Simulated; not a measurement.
# Cl8EuLi6, PBE: a self-consistent calculation at fixed positions

Program: an electronic-structure code (development build), plane waves with its own PAW datasets. The cell is a known structure type with other elements put in, then strained and with its atoms displaced. It was generated, and needn't be a real material.

## Input

Lengths are in Å, energies in eV and positions fractional. Keys for the starting density, mixing and convergence are left out.

```yaml
crystal:
  lattice:
    - [0.059008, 5.350267, 5.371264]
    - [5.423691, 0.018906, 5.411366]
    - [5.388438, 5.355116, 0.054159]
  atoms:
    - { symbol: Cl, position: [0.234978, 0.251542, 0.252353] }
    - { symbol: Cl, position: [0.746307, 0.753256, 0.754559] }
    - { symbol: Eu, position: [0.999676, 0.985483, 0.027372] }
    - { symbol: Li, position: [0.507488, 0.986403, 0.007428] }
    - { symbol: Li, position: [0.508632, 0.996642, 0.494138] }
    - { symbol: Li, position: [0.005187, 0.509876, 0.491759] }
    - { symbol: Li, position: [0.995959, 0.524469, 0.991211] }
    - { symbol: Li, position: [0.511675, 0.508345, 0.987679] }
    - { symbol: Li, position: [0.002997, 0.998093, 0.507699] }
    - { symbol: Cl, position: [0.781221, 0.239295, 0.233385] }
    - { symbol: Cl, position: [0.247749, 0.760468, 0.25024] }
    - { symbol: Cl, position: [0.241207, 0.749932, 0.759687] }
    - { symbol: Cl, position: [0.751691, 0.253597, 0.745015] }
    - { symbol: Cl, position: [0.256907, 0.230338, 0.767629] }
    - { symbol: Cl, position: [0.753692, 0.75647, 0.25549] }
kpoints:
  mp_grid: { grid: [3, 3, 3], shift: [0.0, 0.5, 0.5] }
magnetization:
  spin_polarized: false
scf:
  occupations: { method: fermi_dirac }
  lower_state_search: "off"
hamiltonian:
  pseudopotentials: { kind: paw }
  xc: pbe
basis:
  ecutwfc: 420
```

## Result

- Free energy: -18650.7935 eV per cell, -1243.3862 eV per atom (its zero depends on the PAW datasets)
- Energy extrapolated to zero smearing: -18650.3132 eV per cell
- Valence electrons: 91
- k-points at the start of the run: 14
- Spin: not polarised

Electrons near each atom are the smooth valence density's integral over a sphere (radii in Å: Cl 1.28, Eu 1.40, Li 1.40). The spheres may overlap, only waves up to 11 Å⁻¹ are summed, and the values aren't ionic charges.

| Atom | Electrons |
|---|---|
| Cl 1 | 6.22 |
| Cl 2 | 6.24 |
| Eu 3 | 15.08 |
| Li 4 | 2.50 |
| Li 5 | 2.45 |
| Li 6 | 2.45 |
| Li 7 | 2.51 |
| Li 8 | 2.44 |
| Li 9 | 2.51 |
| Cl 10 | 6.31 |
| Cl 11 | 6.30 |
| Cl 12 | 6.27 |
| Cl 13 | 6.24 |
| Cl 14 | 6.26 |
| Cl 15 | 6.30 |

Long-wave Fourier components of the smooth valence density, as its integral over the cell times exp(-iG·r), in electrons:

| h k l | d, Å | Re | Im |
|---|---|---|---|
| 1 1 1 | 6.241 | 13.8 | -1.01 |
| 0 1 0 | 6.212 | 16.1 | 2.20 |
| 0 0 1 | 6.158 | 15.5 | -2.32 |
| 1 0 0 | 6.151 | 16.3 | 0.28 |
| 0 1 1 | 5.376 | 9.23 | -1.83 |
| 1 1 0 | 5.364 | 9.10 | -0.01 |
| 1 0 1 | 5.343 | 8.86 | -4.28 |
| 1 2 1 | 3.831 | 7.73 | -0.47 |
| 1 1 2 | 3.798 | 7.24 | -4.25 |
| 2 1 1 | 3.790 | 7.53 | 0.59 |
| 1 -1 0 | 3.781 | 7.76 | -0.64 |
| 0 1 -1 | 3.781 | 7.42 | 3.37 |
| 1 0 -1 | 3.764 | 7.69 | 3.30 |
| 1 2 2 | 3.260 | 10.0 | -2.49 |

This state isn't known to be the ground state.
